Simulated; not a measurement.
# LuBr, r2SCAN: a self-consistent calculation at fixed positions

Program: an electronic-structure code (development build), plane waves with its own PAW datasets. The cell is a known structure type with other elements put in, then strained and with its atoms displaced. It was generated, and needn't be a real material.

## Input

Lengths are in Å, energies in eV and positions fractional. Keys for the starting density, mixing and convergence are left out.

```yaml
crystal:
  lattice:
    - [0.00291, 3.03888, 3.052209]
    - [3.035138, 0.025482, 3.029638]
    - [3.07472, 3.055891, -0.014101]
  atoms:
    - { symbol: Lu, position: [0.996136, 0.013274, 0.008797] }
    - { symbol: Br, position: [0.231085, 0.252038, 0.247436] }
kpoints:
  mp_grid: { grid: [5, 5, 5], shift: [0.5, 0.5, 0.5] }
magnetization:
  spin_polarized: false
scf:
  occupations: { method: fermi_dirac }
  lower_state_search: "off"
hamiltonian:
  pseudopotentials: { kind: paw }
  xc: r2scan
basis:
  ecutwfc: 500
```

## Result

- Free energy: -17537.1866 eV per cell, -8768.5933 eV per atom (its zero depends on the PAW datasets)
- Energy extrapolated to zero smearing: -17537.1583 eV per cell
- Valence electrons: 32
- k-points at the start of the run: 63
- Spin: not polarised

Electrons near each atom are the smooth valence density's integral over a sphere (radii in Å: Lu 1.40, Br 1.40). The spheres may overlap, only waves up to 11 Å⁻¹ are summed, and the values aren't ionic charges.

| Atom | Electrons |
|---|---|
| Lu 1 | 22.98 |
| Br 2 | 6.41 |

Long-wave Fourier components of the smooth valence density, as its integral over the cell times exp(-iG·r), in electrons:

| h k l | d, Å | Re | Im |
|---|---|---|---|
| 0 0 1 | 3.543 | 18.8 | -4.57 |
| 1 1 1 | 3.522 | 18.1 | 1.35 |
| 1 0 0 | 3.517 | 19.1 | -3.02 |
| 0 1 0 | 3.483 | 18.5 | -5.00 |
| 0 1 1 | 3.053 | 14.1 | -2.43 |
| 1 1 0 | 3.048 | 14.3 | -1.36 |
| 1 0 1 | 3.034 | 14.3 | -0.97 |
| 1 0 -1 | 2.170 | 14.8 | 1.21 |
| 1 1 2 | 2.167 | 14.6 | -2.13 |
| 2 1 1 | 2.154 | 14.6 | -0.94 |
| 0 1 -1 | 2.147 | 14.7 | -0.41 |
| 1 2 1 | 2.144 | 14.3 | -2.53 |
| 1 -1 0 | 2.137 | 14.5 | 1.60 |
| 0 1 2 | 1.853 | 11.3 | -1.80 |

This state isn't known to be the ground state.
